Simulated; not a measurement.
# LiPtF6, r2SCAN: a self-consistent calculation at fixed positions

Program: an electronic-structure code (development build), plane waves with its own PAW datasets. The cell is a known structure type with other elements put in, at an estimated volume. It was generated, and needn't be a real material.

## Input

Lengths are in Å, energies in eV and positions fractional. Keys for the starting density, mixing and convergence are left out.

```yaml
crystal:
  lattice:
    - [2.517293, 4.360079, 0.0]
    - [-2.517293, 4.360079, 0.0]
    - [-2.517293, 1.453356, 4.517866]
  atoms:
    - { symbol: Li, position: [0.5, 0.0, 0.5] }
    - { symbol: Pt, position: [0.0, 0.0, 0.0] }
    - { symbol: F, position: [0.238, 0.1248, 0.7609] }
    - { symbol: F, position: [0.6372, 0.4771, 0.7609] }
    - { symbol: F, position: [0.8857, 0.8763, 0.7609] }
    - { symbol: F, position: [0.762, 0.8752, 0.2391] }
    - { symbol: F, position: [0.3628, 0.5229, 0.2391] }
    - { symbol: F, position: [0.1143, 0.1237, 0.2391] }
kpoints:
  mp_grid: { grid: [4, 5, 4], shift: [0.5, 0.0, 0.0] }
magnetization:
  spin_polarized: false
scf:
  occupations: { method: cold, width: 0.0842 }
  lower_state_search: "off"
hamiltonian:
  pseudopotentials: { kind: paw }
  xc: r2scan
basis:
  ecutwfc: 500
```

## Result

- Free energy: -17597.9252 eV per cell, -2199.7406 eV per atom (its zero depends on the PAW datasets)
- Energy extrapolated to zero smearing: -17597.9264 eV per cell
- Valence electrons: 63
- k-points at the start of the run: 40
- Spin: not polarised

Electrons near each atom are the smooth valence density's integral over a sphere (radii in Å: Li 1.40, Pt 1.40, F 0.96). The spheres may overlap, only waves up to 11 Å⁻¹ are summed, and the values aren't ionic charges.

| Atom | Electrons |
|---|---|
| Li 1 | 3.30 |
| Pt 2 | 18.17 |
| F 3 | 6.75 |
| F 4 | 6.75 |
| F 5 | 6.75 |
| F 6 | 6.75 |
| F 7 | 6.75 |
| F 8 | 6.75 |

Long-wave Fourier components of the smooth valence density, as its integral over the cell times exp(-iG·r), in electrons:

| h k l | d, Å | Re | Im |
|---|---|---|---|
| 0 0 1 | 4.518 | 14.1 | 0.00 |
| 0 1 1 | 4.151 | 13.2 | 0.00 |
| 1 0 0 | 4.151 | 13.2 | 0.00 |
| 1 1 0 | 4.151 | 13.2 | 0.00 |
| 1 0 -1 | 3.667 | 19.2 | 0.00 |
| 1 1 1 | 3.667 | 19.2 | 0.00 |
| 0 1 0 | 3.667 | 19.2 | 0.00 |
| 0 1 2 | 2.675 | 6.96 | 0.00 |
| 1 0 1 | 2.675 | 6.96 | 0.00 |
| 1 1 -1 | 2.675 | 6.96 | 0.00 |
| 1 2 1 | 2.517 | -3.12 | 0.00 |
| 1 -1 -1 | 2.517 | -3.12 | 0.00 |
| 2 1 0 | 2.517 | -3.12 | 0.00 |
| 1 0 -2 | 2.302 | 5.22 | 0.00 |

This state isn't known to be the ground state.
